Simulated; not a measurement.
# Rb2O5Si2H2, PBE: a self-consistent calculation at fixed positions

Program: an electronic-structure code (development build), plane waves with its own PAW datasets. The cell is a crystal's, with a point defect. It was generated, and needn't be a real material.

## Input

Lengths are in Å, energies in eV and positions fractional. Keys for the starting density, mixing and convergence are left out.

```yaml
crystal:
  lattice:
    - [-0.522693, 5.863063, -0.30089]
    - [7.583416, 2.63632, -0.159147]
    - [1.019478, 0.162103, -4.031288]
  atoms:
    - { symbol: Rb, position: [0.354371, 0.322277, 0.706219] }
    - { symbol: Rb, position: [0.681462, 0.675979, 0.299605] }
    - { symbol: O, position: [0.797088, 0.370518, 0.925597] }
    - { symbol: O, position: [0.718121, 0.142515, 0.290044] }
    - { symbol: O, position: [0.269473, 0.851248, 0.774664] }
    - { symbol: O, position: [0.092273, 0.160948, 0.269335] }
    - { symbol: O, position: [0.904604, 0.853197, 0.698592] }
    - { symbol: Si, position: [0.869297, 0.244869, 0.138726] }
    - { symbol: Si, position: [0.098193, 0.775462, 0.862534] }
    - { symbol: H, position: [0.842292, 0.048812, 0.437508] }
    - { symbol: H, position: [0.204317, 0.946915, 0.548008] }
kpoints:
  mp_grid: { grid: [3, 3, 5], shift: [0.5, 0.0, 0.5] }
magnetization:
  spin_polarized: false
scf:
  occupations: { method: fermi_dirac }
  lower_state_search: "off"
hamiltonian:
  pseudopotentials: { kind: paw }
  xc: pbe
basis:
  ecutwfc: 420
```

## Result

- Free energy: -10660.9288 eV per cell, -969.1753 eV per atom (its zero depends on the PAW datasets)
- Energy extrapolated to zero smearing: -10660.9288 eV per cell
- Valence electrons: 58
- k-points at the start of the run: 23
- Spin: not polarised

Electrons near each atom are the smooth valence density's integral over a sphere (radii in Å: Rb 1.40, O 0.95, Si 1.40, H 0.66). The spheres may overlap, only waves up to 11 Å⁻¹ are summed, and the values aren't ionic charges.

| Atom | Electrons |
|---|---|
| Rb 1 | 7.46 |
| Rb 2 | 7.46 |
| O 3 | 6.24 |
| O 4 | 6.20 |
| O 5 | 6.20 |
| O 6 | 5.99 |
| O 7 | 6.09 |
| Si 8 | 11.80 |
| Si 9 | 9.07 |
| H 10 | 0.97 |
| H 11 | 0.81 |

Long-wave Fourier components of the smooth valence density, as its integral over the cell times exp(-iG·r), in electrons:

| h k l | d, Å | Re | Im |
|---|---|---|---|
| 0 1 0 | 7.529 | 5.08 | -4.35 |
| 1 0 0 | 5.716 | 6.92 | 6.49 |
| 1 1 0 | 5.177 | 7.88 | -3.47 |
| 1 -1 0 | 4.111 | 4.96 | -3.80 |
| 0 0 1 | 4.014 | 0.04 | 2.21 |
| 0 1 1 | 3.991 | -12.6 | -4.06 |
| 0 2 0 | 3.765 | -15.3 | 5.52 |
| 1 2 0 | 3.551 | 5.69 | 1.51 |
| 1 1 1 | 3.487 | -5.59 | -3.54 |
| 1 0 1 | 3.289 | 12.9 | 1.39 |
| 1 0 -1 | 3.281 | -8.99 | 1.66 |
| 0 1 -1 | 3.218 | 3.30 | -1.08 |
| 0 2 1 | 3.181 | -27.6 | 5.82 |
| 1 -1 -1 | 3.093 | -20.0 | -0.67 |

This state isn't known to be the ground state.
